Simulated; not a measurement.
# RuB, PBE with spin-orbit coupling: a self-consistent calculation at fixed positions

Program: an electronic-structure code (development build), plane waves with its own PAW datasets. The cell is a known structure type with other elements put in, then strained and with its atoms displaced. It was generated, and needn't be a real material.

## Input

Lengths are in Å, energies in eV and positions fractional. Keys for the starting density, mixing and convergence are left out.

```yaml
crystal:
  lattice:
    - [2.696202, 0.000207, 0.001389]
    - [0.000207, 2.700605, 1.0e-06]
    - [0.001389, 1.0e-06, 2.709305]
  atoms:
    - { symbol: Ru, position: [0.486885, 0.460323, 0.503179], spin: 2, spin_axis: [0.00051, 0.0, 1.0] }
    - { symbol: B, position: [0.022076, 0.013296, 0.025734] }
kpoints:
  mp_grid: { grid: [7, 7, 7], shift: [0.5, 0.5, 0.0] }
magnetization:
  noncollinear: true
  spin_orbit: true
scf:
  occupations: { method: fermi_dirac }
hamiltonian:
  pseudopotentials: { kind: paw_fr }
  xc: pbe
basis:
  ecutwfc: 420
```

## Result

- Free energy: -6036.0073 eV per cell, -3018.0036 eV per atom (its zero depends on the PAW datasets)
- Energy extrapolated to zero smearing: -6035.9871 eV per cell
- Valence electrons: 19
- k-points at the start of the run: 343
- Spin: spinor wavefunctions, with every site's spin moment under 0.01 μB

Electrons near each atom are the smooth valence density's integral over a sphere (radii in Å: Ru 1.40, B 1.15). The spheres may overlap, only waves up to 11 Å⁻¹ are summed, and the values aren't ionic charges.

| Atom | Electrons |
|---|---|
| Ru 1 | 15.67 |
| B 2 | 2.92 |

Long-wave Fourier components of the smooth valence density, as its integral over the cell times exp(-iG·r), in electrons:

| h k l | d, Å | Re | Im |
|---|---|---|---|
| 0 0 1 | 2.709 | -7.63 | -0.03 |
| 0 1 0 | 2.701 | -7.32 | -2.29 |
| 1 0 0 | 2.696 | -7.56 | -0.90 |
| 0 1 1 | 1.913 | 5.51 | 1.09 |
| 0 1 -1 | 1.913 | 5.48 | 1.43 |
| 1 0 1 | 1.912 | 5.63 | 0.20 |
| 1 0 -1 | 1.910 | 5.62 | 0.54 |
| 1 1 0 | 1.908 | 5.33 | 1.61 |
| 1 -1 0 | 1.908 | 5.57 | -0.89 |
| 1 1 1 | 1.561 | -3.24 | -1.10 |
| 1 -1 1 | 1.560 | -3.33 | 0.63 |
| 1 1 -1 | 1.560 | -3.17 | -1.20 |
| 1 -1 -1 | 1.559 | -3.35 | 0.52 |
| 0 0 2 | 1.355 | 2.21 | -0.09 |

This state isn't known to be the ground state.
